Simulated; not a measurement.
# Sr2GaTaO6, r2SCAN: a self-consistent calculation at fixed positions

Program: an electronic-structure code (development build), plane waves with its own PAW datasets. The cell is a slab in vacuum. It was generated, and needn't be a real material.

## Input

Lengths are in Å, energies in eV and positions fractional. Keys for the starting density, mixing and convergence are left out.

```yaml
crystal:
  lattice:
    - [5.641737, 0.0, 0.0]
    - [2.817288, 4.949802, 0.0]
    - [0.0, 0.0, 14.752791]
  atoms:
    - { symbol: Sr, position: [0.482898, 0.452838, 0.274523] }
    - { symbol: Sr, position: [0.125335, 0.127121, 0.118604] }
    - { symbol: Ga, position: [0.813695, 0.774256, 0.195206] }
    - { symbol: Ta, position: [0.464031, 0.447918, 0.038002] }
    - { symbol: O, position: [0.480805, 0.938552, 0.268767] }
    - { symbol: O, position: [0.125124, 0.622832, 0.114531] }
    - { symbol: O, position: [0.99007, 0.919682, 0.273785] }
    - { symbol: O, position: [0.639444, 0.131285, 0.124508] }
    - { symbol: O, position: [0.625867, 0.642223, 0.105948] }
    - { symbol: O, position: [0.966562, 0.443912, 0.26109] }
kpoints:
  mp_grid: { grid: [4, 4, 1], shift: [0.5, 0.5, 0.0] }
magnetization:
  spin_polarized: false
scf:
  occupations: { method: fermi_dirac }
  lower_state_search: "off"
hamiltonian:
  pseudopotentials: { kind: paw }
  xc: r2scan
basis:
  ecutwfc: 500
```

## Result

- Free energy: -24256.1813 eV per cell, -2425.6181 eV per atom (its zero depends on the PAW datasets)
- Energy extrapolated to zero smearing: -24256.0575 eV per cell
- Valence electrons: 82
- k-points at the start of the run: 8
- Spin: not polarised

Electrons near each atom are the smooth valence density's integral over a sphere (radii in Å: Sr 1.40, Ga 1.40, Ta 1.40, O 0.95). The spheres may overlap, only waves up to 11 Å⁻¹ are summed, and the values aren't ionic charges.

| Atom | Electrons |
|---|---|
| Sr 1 | 7.92 |
| Sr 2 | 7.99 |
| Ga 3 | 12.97 |
| Ta 4 | 11.13 |
| O 5 | 5.49 |
| O 6 | 5.68 |
| O 7 | 5.49 |
| O 8 | 5.66 |
| O 9 | 5.65 |
| O 10 | 5.55 |

Long-wave Fourier components of the smooth valence density, as its integral over the cell times exp(-iG·r), in electrons:

| h k l | d, Å | Re | Im |
|---|---|---|---|
| 0 0 1 | 14.753 | 33.2 | -60.5 |
| 0 0 2 | 7.376 | -21.8 | -31.7 |
| 0 1 0 | 4.950 | -7.97 | 7.62 |
| 0 0 3 | 4.918 | -7.22 | 2.40 |
| 1 0 0 | 4.903 | -4.94 | 7.31 |
| 1 1 0 | 4.900 | 0.12 | 9.22 |
| 0 1 1 | 4.693 | 1.51 | 1.31 |
| 0 1 -1 | 4.693 | -16.7 | -0.81 |
| 1 0 1 | 4.653 | 2.33 | -0.60 |
| 1 0 -1 | 4.653 | -14.5 | 2.65 |
| 1 1 1 | 4.650 | 9.45 | 10.6 |
| 1 1 -1 | 4.650 | -1.98 | -0.39 |
| 0 1 2 | 4.110 | -3.77 | -8.03 |
| 0 1 -2 | 4.110 | -11.8 | -11.8 |

This state isn't known to be the ground state.
